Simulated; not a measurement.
# Tm2As2, a composed functional: a self-consistent calculation at fixed positions

Program: an electronic-structure code (development build), plane waves with its own PAW datasets. The cell is disordered. It was generated, and needn't be a real material.

## Input

Lengths are in Å, energies in eV and positions fractional. Keys for the starting density, mixing and convergence are left out.

```yaml
crystal:
  lattice:
    - [4.711376, 0.251665, -0.440578]
    - [-0.301477, 4.693501, -0.103076]
    - [-0.062436, -0.330813, 4.213593]
  atoms:
    - { symbol: Tm, position: [0.445302, 0.035248, 0.805967] }
    - { symbol: Tm, position: [0.062045, 0.553848, 0.072657] }
    - { symbol: As, position: [0.84714, 0.065318, 0.359888] }
    - { symbol: As, position: [0.661682, 0.528017, 0.517746] }
kpoints:
  mp_grid: { grid: [4, 4, 4], shift: [0.0, 0.0, 0.0] }
magnetization:
  spin_polarized: false
scf:
  occupations: { method: fermi_dirac }
  lower_state_search: "off"
hamiltonian:
  pseudopotentials: { kind: paw }
  xc:
    exchange: { pbe: { weight: 1.0, kappa: 1.059, mu: 0.1859 } }
    correlation: lda
basis:
  ecutwfc: 420
```

## Result

- Free energy: -35661.9021 eV per cell, -8915.4755 eV per atom (its zero depends on the PAW datasets)
- Energy extrapolated to zero smearing: -35661.5855 eV per cell
- Valence electrons: 76
- k-points at the start of the run: 36
- Spin: not polarised

Electrons near each atom are the smooth valence density's integral over a sphere (radii in Å: Tm 1.40, As 1.40). The spheres may overlap, only waves up to 11 Å⁻¹ are summed, and the values aren't ionic charges.

| Atom | Electrons |
|---|---|
| Tm 1 | 21.04 |
| Tm 2 | 21.05 |
| As 3 | 14.29 |
| As 4 | 14.29 |

Long-wave Fourier components of the smooth valence density, as its integral over the cell times exp(-iG·r), in electrons:

| h k l | d, Å | Re | Im |
|---|---|---|---|
| 1 0 0 | 4.708 | 0.27 | 7.34 |
| 0 1 0 | 4.680 | -0.23 | -0.66 |
| 0 0 1 | 4.179 | 3.23 | 1.22 |
| 1 -1 0 | 3.353 | -21.5 | -5.56 |
| 1 0 -1 | 3.317 | 1.95 | 4.76 |
| 1 1 0 | 3.287 | -15.9 | 4.70 |
| 0 1 -1 | 3.286 | -6.64 | -8.86 |
| 0 1 1 | 2.972 | -1.82 | 17.1 |
| 1 0 1 | 2.964 | 17.2 | -46.1 |
| 1 1 -1 | 2.794 | -35.2 | 29.2 |
| 1 -1 -1 | 2.626 | -40.1 | 4.93 |
| 1 -1 1 | 2.605 | -9.14 | -6.77 |
| 1 1 1 | 2.414 | -11.7 | -0.87 |
| 2 0 0 | 2.354 | 13.5 | -0.56 |

This state isn't known to be the ground state.
